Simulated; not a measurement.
# Sb2NdNi2, PBE: a self-consistent calculation at fixed positions

Program: an electronic-structure code (development build), plane waves with its own PAW datasets. The cell is strained, with displaced atoms. It was generated, and needn't be a real material.

## Input

Lengths are in Å, energies in eV and positions fractional. Keys for the starting density, mixing and convergence are left out.

```yaml
crystal:
  lattice:
    - [0.041624, 4.287724, -0.116149]
    - [4.156735, 0.041624, -0.019756]
    - [2.12196, 2.298604, -4.808024]
  atoms:
    - { symbol: Sb, position: [0.390998, 0.368624, 0.262334] }
    - { symbol: Sb, position: [0.645084, 0.59544, 0.736429] }
    - { symbol: Nd, position: [0.991687, 0.01283, 0.008993] }
    - { symbol: Ni, position: [0.762775, 0.234068, 0.504791] }
    - { symbol: Ni, position: [0.233512, 0.778322, 0.509695] }
kpoints:
  mp_grid: { grid: [5, 5, 4], shift: [0.5, 0.5, 0.0] }
magnetization:
  spin_polarized: true
scf:
  occupations: { method: fermi_dirac }
hamiltonian:
  pseudopotentials: { kind: paw }
  xc: pbe
basis:
  ecutwfc: 420
```

## Result

- Free energy: -31980.2326 eV per cell, -6396.0465 eV per atom (its zero depends on the PAW datasets)
- Energy extrapolated to zero smearing: -31980.1571 eV per cell
- Valence electrons: 80
- k-points at the start of the run: 51
- Spin: collinear
- Total spin moment of the cell: about 3.4 μB

Electrons near each atom are the smooth valence density's integral over a sphere (radii in Å: Sb 1.40, Nd 1.40, Ni 1.38). The spheres may overlap, only waves up to 11 Å⁻¹ are summed, and the values aren't ionic charges. The spin moments are the program's own, from other spheres that don't overlap.

| Atom | Electrons | Spin moment, μB |
|---|---|---|
| Sb 1 | 13.74 | -0.01 |
| Sb 2 | 13.78 | -0.01 |
| Nd 3 | 11.72 | 3.20 |
| Ni 4 | 18.24 | -0.01 |
| Ni 5 | 18.27 | -0.01 |

Long-wave Fourier components of the smooth valence density, as its integral over the cell times exp(-iG·r), in electrons:

| h k l | d, Å | Re | Im |
|---|---|---|---|
| 0 0 1 | 4.735 | -23.8 | 0.88 |
| 1 0 1 | 3.985 | -7.65 | 1.61 |
| 1 0 0 | 3.823 | -3.36 | 2.16 |
| 0 1 1 | 3.818 | -8.57 | -2.24 |
| 0 1 0 | 3.793 | -3.20 | -2.66 |
| 1 1 1 | 3.012 | -3.10 | 1.50 |
| 1 -1 0 | 2.954 | -3.04 | -4.44 |
| 1 0 2 | 2.610 | 19.5 | -1.78 |
| 1 1 2 | 2.595 | 26.9 | -3.77 |
| 1 -1 1 | 2.543 | 29.6 | 0.54 |
| 0 1 2 | 2.524 | 22.0 | 0.03 |
| 0 1 -1 | 2.503 | 12.6 | 1.03 |
| 1 1 0 | 2.491 | 30.5 | -0.82 |
| 1 0 -1 | 2.476 | 13.7 | -0.96 |

This state isn't known to be the ground state. An open f shell has many self-consistent states, and a run often ends in a higher one.
